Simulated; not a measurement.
# Ge12Se12, a composed functional: a self-consistent calculation at fixed positions

Program: an electronic-structure code (development build), plane waves with its own PAW datasets. The cell is a slab in vacuum. It was generated, and needn't be a real material.

## Input

Lengths are in Å, energies in eV and positions fractional. Keys for the starting density, mixing and convergence are left out.

```yaml
crystal:
  lattice:
    - [3.801836, 0.0, 0.0]
    - [0.057039, -4.349487, 0.0]
    - [0.0, 0.0, 44.814179]
  atoms:
    - { symbol: Ge, position: [0.316958, 0.084164, 0.209862] }
    - { symbol: Ge, position: [0.36651, 0.023956, 0.455177] }
    - { symbol: Ge, position: [0.401347, 0.029755, 0.695139] }
    - { symbol: Ge, position: [0.263422, 0.362075, 0.08828] }
    - { symbol: Ge, position: [0.32482, 0.396765, 0.333829] }
    - { symbol: Ge, position: [0.35309, 0.34233, 0.568873] }
    - { symbol: Ge, position: [0.753995, 0.612679, 0.147114] }
    - { symbol: Ge, position: [0.799191, 0.625082, 0.385335] }
    - { symbol: Ge, position: [0.909292, 0.596966, 0.625492] }
    - { symbol: Ge, position: [0.764378, 0.822896, 0.035104] }
    - { symbol: Ge, position: [0.756991, 0.865697, 0.26838] }
    - { symbol: Ge, position: [0.887516, 0.826355, 0.507855] }
    - { symbol: Se, position: [0.285594, 0.499478, 0.038199] }
    - { symbol: Se, position: [0.232452, 0.465238, 0.269612] }
    - { symbol: Se, position: [0.353069, 0.487608, 0.519037] }
    - { symbol: Se, position: [0.263976, 0.012537, 0.154169] }
    - { symbol: Se, position: [0.235025, 0.009124, 0.392772] }
    - { symbol: Se, position: [0.338853, 0.919604, 0.631432] }
    - { symbol: Se, position: [0.738858, 0.009039, 0.082533] }
    - { symbol: Se, position: [0.807204, 0.927449, 0.326531] }
    - { symbol: Se, position: [0.811069, 0.951824, 0.560853] }
    - { symbol: Se, position: [0.823326, 0.456925, 0.201181] }
    - { symbol: Se, position: [0.90238, 0.468373, 0.443187] }
    - { symbol: Se, position: [0.875275, 0.433788, 0.686158] }
kpoints:
  mp_grid: { grid: [5, 4, 1], shift: [0.5, 0.0, 0.0] }
magnetization:
  spin_polarized: false
scf:
  occupations: { method: fermi_dirac }
  lower_state_search: "off"
hamiltonian:
  pseudopotentials: { kind: paw }
  xc: { exchange: { b88: 0.21, rpbe: 0.79 }, correlation: pbesol }
basis:
  ecutwfc: 420
```

## Result

- Free energy: -117482.7844 eV per cell, -4895.1160 eV per atom (its zero depends on the PAW datasets)
- Energy extrapolated to zero smearing: -117482.7622 eV per cell
- Valence electrons: 360
- k-points at the start of the run: 11
- Spin: not polarised

Electrons near each atom are the smooth valence density's integral over a sphere (radii in Å: Ge 1.40, Se 1.40). The spheres may overlap, only waves up to 11 Å⁻¹ are summed, and the values aren't ionic charges.

| Atom | Electrons |
|---|---|
| Ge 1 | 12.75 |
| Ge 2 | 12.49 |
| Ge 3 | 12.52 |
| Ge 4 | 12.98 |
| Ge 5 | 12.47 |
| Ge 6 | 12.85 |
| Ge 7 | 12.68 |
| Ge 8 | 12.74 |
| Ge 9 | 12.91 |
| Ge 10 | 13.14 |
| Ge 11 | 12.68 |
| Ge 12 | 12.90 |
| Se 13 | 15.29 |
| Se 14 | 15.01 |
| Se 15 | 15.24 |
| Se 16 | 15.09 |
| Se 17 | 15.04 |
| Se 18 | 15.21 |
| Se 19 | 15.28 |
| Se 20 | 14.98 |
| Se 21 | 15.13 |
| Se 22 | 15.13 |
| Se 23 | 14.97 |
| Se 24 | 14.99 |

Long-wave Fourier components of the smooth valence density, as its integral over the cell times exp(-iG·r), in electrons:

| h k l | d, Å | Re | Im |
|---|---|---|---|
| 0 0 1 | 44.814 | -77.6 | -95.9 |
| 0 0 2 | 22.407 | 17.0 | -80.8 |
| 0 0 3 | 14.938 | 19.3 | -15.7 |
| 0 0 4 | 11.204 | -15.5 | -12.9 |
| 0 0 5 | 8.963 | -12.3 | -27.9 |
| 0 0 6 | 7.469 | 9.94 | -38.8 |
| 0 0 7 | 6.402 | -4.65 | -1.57 |
| 0 0 8 | 5.602 | -36.4 | -26.4 |
| 0 0 9 | 4.979 | -14.2 | -7.01 |
| 0 0 10 | 4.481 | -9.51 | -0.74 |
| 0 1 0 | 4.349 | -0.14 | 14.3 |
| 0 1 1 | 4.329 | -1.89 | -6.97 |
| 0 1 -1 | 4.329 | -4.85 | -9.13 |
| 0 1 2 | 4.270 | -6.81 | 12.4 |

This state isn't known to be the ground state.
